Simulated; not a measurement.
# Bi4Cm4, PBE +U: a self-consistent calculation at fixed positions

Program: an electronic-structure code (development build), plane waves with its own PAW datasets. The cell is strained, with displaced atoms. It was generated, and needn't be a real material.

## Input

Lengths are in Å, energies in eV and positions fractional. Keys for the starting density, mixing and convergence are left out.

```yaml
crystal:
  lattice:
    - [-3.181796, 6.30541, 3.088345]
    - [3.193621, -3.253244, 6.389595]
    - [3.183067, 3.171211, -0.03574]
  atoms:
    - { symbol: Bi, position: [0.019527, 0.991178, 0.959285] }
    - { symbol: Bi, position: [0.009447, 0.497354, 0.531484] }
    - { symbol: Bi, position: [0.485065, 0.747858, 0.713929] }
    - { symbol: Bi, position: [0.490701, 0.248402, 0.302688] }
    - { symbol: Cm, position: [0.225191, 0.400261, 0.871891] }
    - { symbol: Cm, position: [0.204414, 0.89727, 0.4658] }
    - { symbol: Cm, position: [0.752694, 0.133531, 0.604861] }
    - { symbol: Cm, position: [0.737632, 0.645116, 0.128106] }
kpoints:
  mp_grid: { grid: [3, 3, 4], shift: [0.5, 0.5, 0.0] }
magnetization:
  spin_polarized: true
scf:
  occupations: { method: fermi_dirac }
hamiltonian:
  pseudopotentials: { kind: paw }
  xc: pbe
  hubbard:
    projectors: all-electron-ortho-atomic
    sites: [{ species: Cm, l: f, u_eff: 5.97 }]
basis:
  ecutwfc: 420
```

## Result

- Free energy: -114364.4707 eV per cell, -14295.5588 eV per atom (its zero depends on the PAW datasets)
- Energy extrapolated to zero smearing: -114364.4521 eV per cell
- Valence electrons: 132
- k-points at the start of the run: 19
- Spin: collinear
- Total spin moment of the cell: about 0.0 μB

Electrons near each atom are the smooth valence density's integral over a sphere (radii in Å: Bi 1.40, Cm 1.40). The spheres may overlap, only waves up to 11 Å⁻¹ are summed, and the values aren't ionic charges. The spin moments are the program's own, from other spheres that don't overlap.

| Atom | Electrons | Spin moment, μB |
|---|---|---|
| Bi 1 | 13.34 | -0.01 |
| Bi 2 | 13.17 | 0.02 |
| Bi 3 | 13.10 | 0.01 |
| Bi 4 | 13.05 | -0.01 |
| Cm 5 | 15.38 | -6.80 |
| Cm 6 | 15.55 | 6.55 |
| Cm 7 | 15.25 | 6.93 |
| Cm 8 | 15.26 | -6.93 |

Long-wave Fourier components of the smooth valence density, as its integral over the cell times exp(-iG·r), in electrons:

| h k l | d, Å | Re | Im |
|---|---|---|---|
| 0 1 0 | 7.713 | 0.65 | 1.52 |
| 1 0 0 | 7.268 | 5.84 | -3.71 |
| 1 -1 0 | 5.859 | 2.45 | -0.04 |
| 1 1 0 | 4.859 | 1.97 | 1.06 |
| 0 0 1 | 4.307 | -11.0 | 10.3 |
| 1 0 1 | 4.277 | 11.4 | 7.79 |
| 0 2 0 | 3.856 | 2.72 | 0.47 |
| 1 -1 1 | 3.851 | 2.38 | -2.49 |
| 0 1 1 | 3.831 | -8.32 | 4.78 |
| 1 -2 0 | 3.703 | -3.54 | -18.3 |
| 0 1 -1 | 3.694 | -6.65 | 1.86 |
| 1 1 1 | 3.639 | -7.16 | 4.79 |
| 2 0 0 | 3.634 | -4.98 | -11.5 |
| 2 -1 0 | 3.551 | -2.57 | -2.35 |

A later search on this cell and these settings reached a lower state, so the state above isn't the ground state. An open f shell has many self-consistent states, and a run often ends in a higher one.
